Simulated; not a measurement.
# K2TeCl6, r2SCAN with spin-orbit coupling: a self-consistent calculation at fixed positions

Program: an electronic-structure code (development build), plane waves with its own PAW datasets. The cell is a known structure type with other elements put in, then strained and with its atoms displaced. It was generated, and needn't be a real material.

## Input

Lengths are in Å, energies in eV and positions fractional. Keys for the starting density, mixing and convergence are left out.

```yaml
crystal:
  lattice:
    - [-0.072231, 4.905602, 4.946068]
    - [4.934374, -0.104938, 4.978775]
    - [4.971393, 4.975329, -0.141958]
  atoms:
    - { symbol: K, position: [0.281746, 0.247905, 0.236545] }
    - { symbol: K, position: [0.743675, 0.740127, 0.752291] }
    - { symbol: Te, position: [0.993792, 0.012231, 0.001022] }
    - { symbol: Cl, position: [0.767375, 0.268682, 0.238159] }
    - { symbol: Cl, position: [0.250929, 0.759603, 0.213727] }
    - { symbol: Cl, position: [0.248863, 0.739913, 0.750565] }
    - { symbol: Cl, position: [0.715679, 0.27224, 0.76224] }
    - { symbol: Cl, position: [0.230087, 0.239432, 0.7635] }
    - { symbol: Cl, position: [0.771256, 0.761307, 0.231602] }
kpoints:
  mp_grid: { grid: [3, 3, 3], shift: [0.5, 0.5, 0.0] }
magnetization:
  noncollinear: true
  spin_orbit: true
scf:
  occupations: { method: fermi_dirac }
hamiltonian:
  pseudopotentials: { kind: paw_fr }
  xc: r2scan
basis:
  ecutwfc: 500
```

## Result

- Free energy: -16578.5590 eV per cell, -1842.0621 eV per atom (its zero depends on the PAW datasets)
- Energy extrapolated to zero smearing: -16578.5590 eV per cell
- Valence electrons: 76
- k-points at the start of the run: 14
- Spin: spinor wavefunctions, with every site's spin moment under 0.01 μB

Electrons near each atom are the smooth valence density's integral over a sphere (radii in Å: K 1.40, Te 1.40, Cl 1.28). The spheres may overlap, only waves up to 11 Å⁻¹ are summed, and the values aren't ionic charges.

| Atom | Electrons |
|---|---|
| K 1 | 7.78 |
| K 2 | 7.78 |
| Te 3 | 14.10 |
| Cl 4 | 6.23 |
| Cl 5 | 6.29 |
| Cl 6 | 6.21 |
| Cl 7 | 6.23 |
| Cl 8 | 6.31 |
| Cl 9 | 6.29 |

Long-wave Fourier components of the smooth valence density, as its integral over the cell times exp(-iG·r), in electrons:

| h k l | d, Å | Re | Im |
|---|---|---|---|
| 0 0 1 | 5.874 | 17.5 | 0.24 |
| 0 1 0 | 5.817 | 12.1 | -0.96 |
| 1 0 0 | 5.767 | 12.4 | 0.52 |
| 1 1 1 | 5.657 | 15.3 | -0.28 |
| 1 1 0 | 5.030 | 10.0 | -0.62 |
| 1 0 1 | 4.991 | 9.94 | -0.99 |
| 0 1 1 | 4.988 | 9.49 | -2.29 |
| 0 1 -1 | 3.606 | 13.5 | 0.41 |
| 1 0 -1 | 3.582 | 13.0 | 0.34 |
| 1 -1 0 | 3.542 | 13.2 | -1.69 |
| 1 1 2 | 3.515 | 13.5 | -1.22 |
| 1 2 1 | 3.504 | 13.2 | -0.55 |
| 2 1 1 | 3.482 | 13.0 | -3.38 |
| 1 1 -1 | 3.075 | 8.17 | -0.39 |

This state isn't known to be the ground state.
